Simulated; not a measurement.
# F2Sr2Se2Cu2TaNaO3, PBEsol: a self-consistent calculation at fixed positions

Program: an electronic-structure code (development build), plane waves with its own PAW datasets. The cell is a stack of two films. It was generated, and needn't be a real material.

## Input

Lengths are in Å, energies in eV and positions fractional. Keys for the starting density, mixing and convergence are left out.

```yaml
crystal:
  lattice:
    - [4.077981, 0.005709, -0.007732]
    - [-0.005709, -4.17903, 0.058917]
    - [-0.025604, -0.195104, 13.770128]
  atoms:
    - { symbol: F, position: [0.696727, 0.949075, 0.175282] }
    - { symbol: F, position: [0.188726, 0.479558, 0.179381] }
    - { symbol: Sr, position: [0.191742, 0.961374, 0.628332] }
    - { symbol: Sr, position: [0.715949, 0.453525, 0.411112] }
    - { symbol: Se, position: [0.20566, 0.974279, 0.298277] }
    - { symbol: Se, position: [0.712251, 0.469978, 0.060959] }
    - { symbol: Cu, position: [0.710223, 0.964053, 0.520115] }
    - { symbol: Cu, position: [0.18478, 0.455943, 0.527563] }
    - { symbol: Ta, position: [0.280637, 0.024581, 0.923547] }
    - { symbol: Na, position: [0.780144, 0.527042, 0.786355] }
    - { symbol: O, position: [0.779971, 0.035482, 0.923638] }
    - { symbol: O, position: [0.276838, 0.021388, 0.77981] }
    - { symbol: O, position: [0.278946, 0.519002, 0.928922] }
kpoints:
  mp_grid: { grid: [5, 4, 2], shift: [0.5, 0.0, 0.5] }
magnetization:
  spin_polarized: false
scf:
  occupations: { method: fermi_dirac }
  lower_state_search: "off"
hamiltonian:
  pseudopotentials: { kind: paw }
  xc: pbesol
basis:
  ecutwfc: 420
```

## Result

- Free energy: -45570.9382 eV per cell, -3505.4568 eV per atom (its zero depends on the PAW datasets)
- Energy extrapolated to zero smearing: -45570.7671 eV per cell
- Valence electrons: 144
- k-points at the start of the run: 20
- Spin: not polarised

Electrons near each atom are the smooth valence density's integral over a sphere (radii in Å: F 0.96, Sr 1.40, Se 1.40, Cu 1.40, Ta 1.40, Na 1.40, O 0.95). The spheres may overlap, only waves up to 11 Å⁻¹ are summed, and the values aren't ionic charges.

| Atom | Electrons |
|---|---|
| F 1 | 6.51 |
| F 2 | 6.50 |
| Sr 3 | 8.57 |
| Sr 4 | 8.32 |
| Se 5 | 14.58 |
| Se 6 | 14.40 |
| Cu 7 | 18.66 |
| Cu 8 | 18.66 |
| Ta 9 | 11.33 |
| Na 10 | 8.16 |
| O 11 | 5.67 |
| O 12 | 5.67 |
| O 13 | 5.63 |

Long-wave Fourier components of the smooth valence density, as its integral over the cell times exp(-iG·r), in electrons:

| h k l | d, Å | Re | Im |
|---|---|---|---|
| 0 0 1 | 13.766 | -11.0 | -0.49 |
| 0 0 2 | 6.883 | 28.3 | -0.02 |
| 0 0 3 | 4.589 | -25.7 | 20.2 |
| 0 1 0 | 4.178 | 6.61 | -1.59 |
| 1 0 0 | 4.078 | 3.12 | -4.99 |
| 0 1 1 | 4.029 | -7.43 | -0.72 |
| 0 1 -1 | 3.967 | -8.89 | -4.08 |
| 1 0 -1 | 3.914 | -10.1 | 6.30 |
| 1 0 1 | 3.906 | -5.22 | 6.67 |
| 0 1 2 | 3.617 | -12.6 | 4.37 |
| 0 1 -2 | 3.527 | -15.5 | -17.4 |
| 1 0 -2 | 3.514 | -12.9 | 16.8 |
| 1 0 2 | 3.503 | 3.59 | 14.2 |
| 0 0 4 | 3.442 | 20.6 | -17.0 |

This state isn't known to be the ground state.
